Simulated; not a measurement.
# O6Ti2HgTl, r2SCAN +U: a self-consistent calculation at fixed positions

Program: an electronic-structure code (development build), plane waves with its own PAW datasets. The cell is a crystal's, with a point defect. It was generated, and needn't be a real material.

## Input

Lengths are in Å, energies in eV and positions fractional. Keys for the starting density, mixing and convergence are left out.

```yaml
crystal:
  lattice:
    - [2.675395, 4.66516, -0.017684]
    - [-2.711341, 4.685914, -0.000788]
    - [-2.713606, 1.559894, 4.560654]
  atoms:
    - { symbol: O, position: [0.637962, 0.122576, 0.721097], spin: 0.0 }
    - { symbol: O, position: [0.292658, 0.819595, 0.840168], spin: 0.0 }
    - { symbol: O, position: [0.856189, 0.450981, 0.735918], spin: 0.0 }
    - { symbol: O, position: [0.70655, 0.06798, 0.265958], spin: 0.0 }
    - { symbol: O, position: [0.352699, 0.874974, 0.254754], spin: 0.0 }
    - { symbol: O, position: [0.219242, 0.458998, 0.302316], spin: 0.0 }
    - { symbol: Ti, position: [0.97031, 0.006284, 0.013682], spin: 1.0 }
    - { symbol: Ti, position: [0.476568, 0.020731, 0.484379], spin: 1.0 }
    - { symbol: Hg, position: [0.254753, 0.48888, 0.76777], spin: 0.0 }
    - { symbol: Tl, position: [0.732317, 0.497912, 0.273095], spin: 0.0 }
kpoints:
  mp_grid: { grid: [4, 5, 4], shift: [0.5, 0.5, 0.0] }
magnetization:
  spin_polarized: true
scf:
  occupations: { method: gaussian, width: 0.0422 }
  lower_state_search: "off"
hamiltonian:
  pseudopotentials: { kind: paw }
  xc: r2scan
  hubbard:
    projectors: all-electron-ortho-atomic
    sites: [{ species: Ti, l: d, u_eff: 5.32 }]
total_charge: 1
basis:
  ecutwfc: 500
```

## Result

- Free energy: -33713.6966 eV per cell, -3371.3697 eV per atom (its zero depends on the PAW datasets)
- Energy extrapolated to zero smearing: -33713.6966 eV per cell
- Valence electrons: 92
- k-points at the start of the run: 40
- Spin: collinear, with every site's spin moment under 0.01 μB

Electrons near each atom are the smooth valence density's integral over a sphere (radii in Å: O 0.95, Ti 1.40, Hg 1.40, Tl 1.40). The spheres may overlap, only waves up to 11 Å⁻¹ are summed, and the values aren't ionic charges.

| Atom | Electrons |
|---|---|
| O 1 | 5.74 |
| O 2 | 5.67 |
| O 3 | 5.71 |
| O 4 | 5.81 |
| O 5 | 5.78 |
| O 6 | 5.78 |
| Ti 7 | 11.40 |
| Ti 8 | 12.18 |
| Hg 9 | 18.55 |
| Tl 10 | 11.15 |

Long-wave Fourier components of the smooth valence density, as its integral over the cell times exp(-iG·r), in electrons:

| h k l | d, Å | Re | Im |
|---|---|---|---|
| 0 0 1 | 4.555 | -0.59 | 4.33 |
| 0 1 1 | 4.435 | 4.00 | -6.55 |
| 1 1 0 | 4.429 | 2.17 | 9.38 |
| 1 0 0 | 4.394 | -6.78 | -7.46 |
| 1 0 -1 | 3.859 | 0.43 | -5.53 |
| 0 1 0 | 3.857 | -2.44 | -2.86 |
| 1 1 1 | 3.851 | 2.97 | 1.03 |
| 0 1 2 | 2.765 | 23.4 | -2.70 |
| 1 1 -1 | 2.764 | 27.1 | -1.18 |
| 1 0 1 | 2.744 | 23.7 | 0.31 |
| 1 2 1 | 2.707 | 20.3 | -1.11 |
| 1 -1 -1 | 2.693 | 19.9 | 7.21 |
| 2 1 0 | 2.689 | 20.6 | 0.35 |
| 1 0 -2 | 2.364 | -3.63 | 5.81 |

This state isn't known to be the ground state.
